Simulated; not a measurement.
# Cd2Cr2O8, r2SCAN: a self-consistent calculation at fixed positions

Program: an electronic-structure code (development build), plane waves with its own PAW datasets. The cell is a known structure type with other elements put in, at an estimated volume. It was generated, and needn't be a real material.

## Input

Lengths are in Å, energies in eV and positions fractional. Keys for the starting density, mixing and convergence are left out.

```yaml
crystal:
  lattice:
    - [5.016625, 0.0, 0.0]
    - [0.0, 5.848739, 0.0]
    - [-0.13234, 0.0, 5.053801]
  atoms:
    - { symbol: Cd, position: [0.5, 0.6977, 0.25] }
    - { symbol: Cd, position: [0.5, 0.3023, 0.75] }
    - { symbol: Cr, position: [0.0, 0.1785, 0.25] }
    - { symbol: Cr, position: [0.0, 0.8215, 0.75] }
    - { symbol: O, position: [0.203, 0.098, 0.949] }
    - { symbol: O, position: [0.797, 0.098, 0.551] }
    - { symbol: O, position: [0.797, 0.902, 0.051] }
    - { symbol: O, position: [0.203, 0.902, 0.449] }
    - { symbol: O, position: [0.242, 0.372, 0.383] }
    - { symbol: O, position: [0.758, 0.372, 0.117] }
    - { symbol: O, position: [0.758, 0.628, 0.617] }
    - { symbol: O, position: [0.242, 0.628, 0.883] }
kpoints:
  mp_grid: { grid: [4, 3, 4], shift: [0.0, 0.5, 0.0] }
magnetization:
  spin_polarized: false
scf:
  occupations: { method: fermi_dirac }
  lower_state_search: "off"
hamiltonian:
  pseudopotentials: { kind: paw }
  xc: r2scan
basis:
  ecutwfc: 500
```

## Result

- Free energy: -27846.2009 eV per cell, -2320.5167 eV per atom (its zero depends on the PAW datasets)
- Energy extrapolated to zero smearing: -27846.1934 eV per cell
- Valence electrons: 116
- k-points at the start of the run: 20
- Spin: not polarised

Electrons near each atom are the smooth valence density's integral over a sphere (radii in Å: Cd 1.40, Cr 1.40, O 0.95). The spheres may overlap, only waves up to 11 Å⁻¹ are summed, and the values aren't ionic charges.

| Atom | Electrons |
|---|---|
| Cd 1 | 18.66 |
| Cd 2 | 18.66 |
| Cr 3 | 14.57 |
| Cr 4 | 14.57 |
| O 5 | 5.61 |
| O 6 | 5.61 |
| O 7 | 5.61 |
| O 8 | 5.61 |
| O 9 | 5.59 |
| O 10 | 5.59 |
| O 11 | 5.59 |
| O 12 | 5.59 |

Long-wave Fourier components of the smooth valence density, as the integral over the cell of the density times exp(-iG·r), in electrons:

| h k l | d, Å | Re | Im |
|---|---|---|---|
| 0 1 0 | 5.849 | 1.95 | 0.00 |
| 1 0 0 | 5.015 | -3.16 | 0.00 |
| 0 1 1 | 3.824 | 4.21 | 0.00 |
| 0 1 -1 | 3.824 | -4.21 | 0.00 |
| 1 1 0 | 3.807 | 22.8 | 0.00 |
| 1 -1 0 | 3.807 | 22.8 | 0.00 |
| 1 1 -1 | 3.070 | 41.9 | 0.00 |
| 1 -1 -1 | 3.070 | -41.9 | 0.00 |
| 1 1 1 | 3.012 | -41.2 | 0.00 |
| 1 -1 1 | 3.012 | 41.2 | 0.00 |
| 0 2 0 | 2.924 | -27.0 | 0.00 |
| 0 2 1 | 2.531 | -12.0 | 0.00 |
| 0 2 -1 | 2.531 | 12.0 | 0.00 |
| 0 0 2 | 2.527 | -25.7 | 0.00 |

This state isn't known to be the ground state. Spin polarisation was switched off, and a magnetic state may lie much lower.
